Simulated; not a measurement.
# EuMo6S8, PBE: a self-consistent calculation at fixed positions

Program: an electronic-structure code (development build), plane waves with its own PAW datasets. The cell is a crystal's, with a point defect. It was generated, and needn't be a real material.

## Input

Lengths are in Å, energies in eV and positions fractional. Keys for the starting density, mixing and convergence are left out.

```yaml
crystal:
  lattice:
    - [6.423286, 0.109097, 0.067014]
    - [0.329589, 6.471881, 0.014359]
    - [0.204898, 0.154151, 6.903828]
  atoms:
    - { symbol: Eu, position: [0.978927, 0.001148, 0.031391] }
    - { symbol: Mo, position: [0.234129, 0.549863, 0.407435] }
    - { symbol: Mo, position: [0.75396, 0.429802, 0.552952] }
    - { symbol: Mo, position: [0.444385, 0.246701, 0.559987] }
    - { symbol: Mo, position: [0.595438, 0.769364, 0.460242] }
    - { symbol: S, position: [0.560147, 0.366852, 0.242135] }
    - { symbol: Mo, position: [0.425393, 0.595774, 0.74589] }
    - { symbol: S, position: [0.124007, 0.376215, 0.738192] }
    - { symbol: Mo, position: [0.884446, 0.627446, 0.237092] }
    - { symbol: S, position: [0.248234, 0.251166, 0.266363] }
    - { symbol: S, position: [0.719045, 0.769185, 0.77411] }
    - { symbol: S, position: [0.368549, 0.739928, 0.133769] }
    - { symbol: S, position: [0.644022, 0.283672, 0.888144] }
    - { symbol: S, position: [0.700975, 0.09461, 0.40649] }
    - { symbol: S, position: [0.256629, 0.867148, 0.584365] }
kpoints:
  mp_grid: { grid: [3, 3, 3], shift: [0.5, 0.0, 0.5] }
magnetization:
  spin_polarized: false
scf:
  occupations: { method: fermi_dirac }
  lower_state_search: "off"
hamiltonian:
  pseudopotentials: { kind: paw }
  xc: pbe
basis:
  ecutwfc: 420
```

## Result

- Free energy: -45712.5877 eV per cell, -3047.5058 eV per atom (its zero depends on the PAW datasets)
- Energy extrapolated to zero smearing: -45712.0846 eV per cell
- Valence electrons: 149
- k-points at the start of the run: 14
- Spin: not polarised

Electrons near each atom are the smooth valence density's integral over a sphere (radii in Å: Eu 1.40, Mo 1.40, S 1.32). The spheres may overlap, only waves up to 11 Å⁻¹ are summed, and the values aren't ionic charges.

| Atom | Electrons |
|---|---|
| Eu 1 | 14.72 |
| Mo 2 | 13.25 |
| Mo 3 | 13.10 |
| Mo 4 | 13.47 |
| Mo 5 | 13.35 |
| S 6 | 5.68 |
| Mo 7 | 13.20 |
| S 8 | 5.42 |
| Mo 9 | 12.72 |
| S 10 | 5.72 |
| S 11 | 5.54 |
| S 12 | 5.34 |
| S 13 | 5.38 |
| S 14 | 5.96 |
| S 15 | 5.63 |

Long-wave Fourier components of the smooth valence density, as its integral over the cell times exp(-iG·r), in electrons:

| h k l | d, Å | Re | Im |
|---|---|---|---|
| 0 0 1 | 6.901 | -31.5 | -4.81 |
| 0 1 0 | 6.464 | -24.9 | 7.80 |
| 1 0 0 | 6.405 | -17.4 | 5.46 |
| 1 0 1 | 4.788 | 28.9 | -14.3 |
| 0 1 1 | 4.773 | 28.7 | -0.86 |
| 1 1 0 | 4.710 | 10.8 | 5.48 |
| 0 1 -1 | 4.663 | 16.5 | 3.89 |
| 1 0 -1 | 4.606 | 25.0 | 15.8 |
| 1 -1 0 | 4.405 | 13.9 | 1.44 |
| 1 1 1 | 3.975 | 23.7 | 11.1 |
| 1 1 -1 | 3.810 | 8.19 | -11.5 |
| 1 -1 1 | 3.731 | 5.90 | 3.63 |
| 1 -1 -1 | 3.695 | 18.3 | -1.41 |
| 0 0 2 | 3.450 | 7.58 | -4.15 |

This state isn't known to be the ground state.
